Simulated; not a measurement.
# Na2Tl2, PBE: a self-consistent calculation at fixed positions

Program: an electronic-structure code (development build), plane waves with its own PAW datasets. The cell matches entry 1522845 of the Crystallography Open Database, at 1.020 times its volume per atom.

## Input

Lengths are in Å, energies in eV and positions fractional. Keys for the starting density, mixing and convergence are left out.

```yaml
crystal:
  lattice:
    - [0.0, 3.755584, 3.755584]
    - [3.755584, 0.0, 3.755584]
    - [3.755584, 3.755584, 0.0]
  atoms:
    - { symbol: Na, position: [0.125, 0.125, 0.125] }
    - { symbol: Na, position: [0.875, 0.875, 0.875] }
    - { symbol: Tl, position: [0.375, 0.375, 0.375] }
    - { symbol: Tl, position: [0.625, 0.625, 0.625] }
kpoints:
  mp_grid: { grid: [4, 4, 4], shift: [0.0, 0.0, 0.0] }
magnetization:
  spin_polarized: false
scf:
  occupations: { method: fermi_dirac }
  lower_state_search: "off"
hamiltonian:
  pseudopotentials: { kind: paw }
  xc: pbe
basis:
  ecutwfc: 420
```

## Result

- Free energy: -25861.4473 eV per cell, -6465.3618 eV per atom (its zero depends on the PAW datasets)
- Energy extrapolated to zero smearing: -25861.4134 eV per cell
- Valence electrons: 44
- k-points at the start of the run: 8
- Spin: not polarised

Electrons near each atom are the smooth valence density's integral over a sphere (radii in Å: Na 1.40, Tl 1.40). The spheres may overlap, only waves up to 11 Å⁻¹ are summed, and the values aren't ionic charges.

| Atom | Electrons |
|---|---|
| Na 1 | 8.27 |
| Na 2 | 8.27 |
| Tl 3 | 11.30 |
| Tl 4 | 11.30 |

Long-wave Fourier components of the smooth valence density, as its integral over the cell times exp(-iG·r), in electrons:

| h k l | d, Å | Re | Im |
|---|---|---|---|
| 0 0 1 | 4.337 | -2.70 | 0.00 |
| 0 1 0 | 4.337 | -2.70 | 0.00 |
| 1 0 0 | 4.337 | -2.70 | 0.00 |
| 1 1 1 | 4.337 | 2.70 | 0.00 |
| 0 1 -1 | 2.656 | 24.4 | 0.00 |
| 1 0 -1 | 2.656 | 24.4 | 0.00 |
| 1 1 2 | 2.656 | -24.4 | 0.00 |
| 1 2 1 | 2.656 | -24.4 | 0.00 |
| 1 -1 0 | 2.656 | 24.4 | 0.00 |
| 2 1 1 | 2.656 | -24.4 | 0.00 |
| 0 1 2 | 2.265 | -1.56 | 0.00 |
| 0 2 1 | 2.265 | -1.56 | 0.00 |
| 1 0 2 | 2.265 | -1.56 | 0.00 |
| 1 1 -1 | 2.265 | 1.56 | 0.00 |

This state isn't known to be the ground state.
